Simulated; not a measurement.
# Hg3Ge2S8K2, r2SCAN: a self-consistent calculation at fixed positions

Program: an electronic-structure code (development build), plane waves with its own PAW datasets. The cell matches entry 4114011 of the Crystallography Open Database, at 0.996 times its volume per atom.

## Input

Lengths are in Å, energies in eV and positions fractional. Keys for the starting density, mixing and convergence are left out.

```yaml
crystal:
  lattice:
    - [4.791267, 4.175055, 0.0]
    - [4.791267, -4.175055, 0.0]
    - [0.780251, 0.0, -9.619856]
  atoms:
    - { symbol: Hg, position: [0.63938, 0.36062, 0.5] }
    - { symbol: Hg, position: [0.15704, 0.84296, 0.5] }
    - { symbol: Hg, position: [0.47977, 0.52023, 0.0] }
    - { symbol: Ge, position: [0.10308, 0.42846, 0.27003] }
    - { symbol: Ge, position: [0.57154, 0.89692, 0.72997] }
    - { symbol: S, position: [0.226, 0.2706, 0.4598] }
    - { symbol: S, position: [0.7294, 0.774, 0.5402] }
    - { symbol: S, position: [0.248, 0.2766, 0.0777] }
    - { symbol: S, position: [0.7234, 0.752, 0.9223] }
    - { symbol: S, position: [0.7606, 0.3964, 0.2591] }
    - { symbol: S, position: [0.6036, 0.2394, 0.7409] }
    - { symbol: S, position: [0.1622, 0.7646, 0.2555] }
    - { symbol: S, position: [0.2354, 0.8378, 0.7445] }
    - { symbol: K, position: [0.6326, 0.936, 0.2286] }
    - { symbol: K, position: [0.064, 0.3674, 0.7714] }
kpoints:
  mp_grid: { grid: [3, 3, 2], shift: [0.5, 0.5, 0.0] }
magnetization:
  spin_polarized: false
scf:
  occupations: { method: fermi_dirac, width: 0.065 }
  lower_state_search: "off"
hamiltonian:
  pseudopotentials: { kind: paw }
  xc: r2scan
basis:
  ecutwfc: 500
```

## Result

- Free energy: -60430.5755 eV per cell, -4028.7050 eV per atom (its zero depends on the PAW datasets)
- Energy extrapolated to zero smearing: -60430.5755 eV per cell
- Valence electrons: 154
- k-points at the start of the run: 8
- Spin: not polarised

Electrons near each atom are the smooth valence density's integral over a sphere (radii in Å: Hg 1.40, Ge 1.40, S 1.32, K 1.40). The spheres may overlap, only waves up to 11 Å⁻¹ are summed, and the values aren't ionic charges.

| Atom | Electrons |
|---|---|
| Hg 1 | 18.61 |
| Hg 2 | 18.60 |
| Hg 3 | 18.66 |
| Ge 4 | 13.44 |
| Ge 5 | 13.44 |
| S 6 | 5.38 |
| S 7 | 5.38 |
| S 8 | 5.41 |
| S 9 | 5.41 |
| S 10 | 5.41 |
| S 11 | 5.41 |
| S 12 | 5.38 |
| S 13 | 5.38 |
| K 14 | 7.82 |
| K 15 | 7.82 |

Long-wave Fourier components of the smooth valence density, as its integral over the cell times exp(-iG·r), in electrons:

| h k l | d, Å | Re | Im |
|---|---|---|---|
| 0 0 1 | 9.620 | -22.1 | 0.00 |
| 0 1 0 | 6.286 | -19.7 | 4.18 |
| 1 0 0 | 6.286 | -19.7 | -4.18 |
| 0 1 1 | 5.396 | -24.1 | 16.4 |
| 1 0 1 | 5.396 | -24.1 | -16.4 |
| 0 1 -1 | 5.139 | -6.87 | -14.9 |
| 1 0 -1 | 5.139 | -6.87 | 14.9 |
| 0 0 2 | 4.810 | 8.30 | 0.00 |
| 1 1 0 | 4.776 | 8.82 | 0.00 |
| 1 1 1 | 4.422 | -7.02 | 0.00 |
| 1 -1 0 | 4.175 | -4.40 | -0.56 |
| 1 1 -1 | 4.146 | -20.9 | 0.00 |
| 0 1 2 | 3.922 | -14.3 | -5.37 |
| 1 0 2 | 3.922 | -14.3 | 5.37 |

This state isn't known to be the ground state.
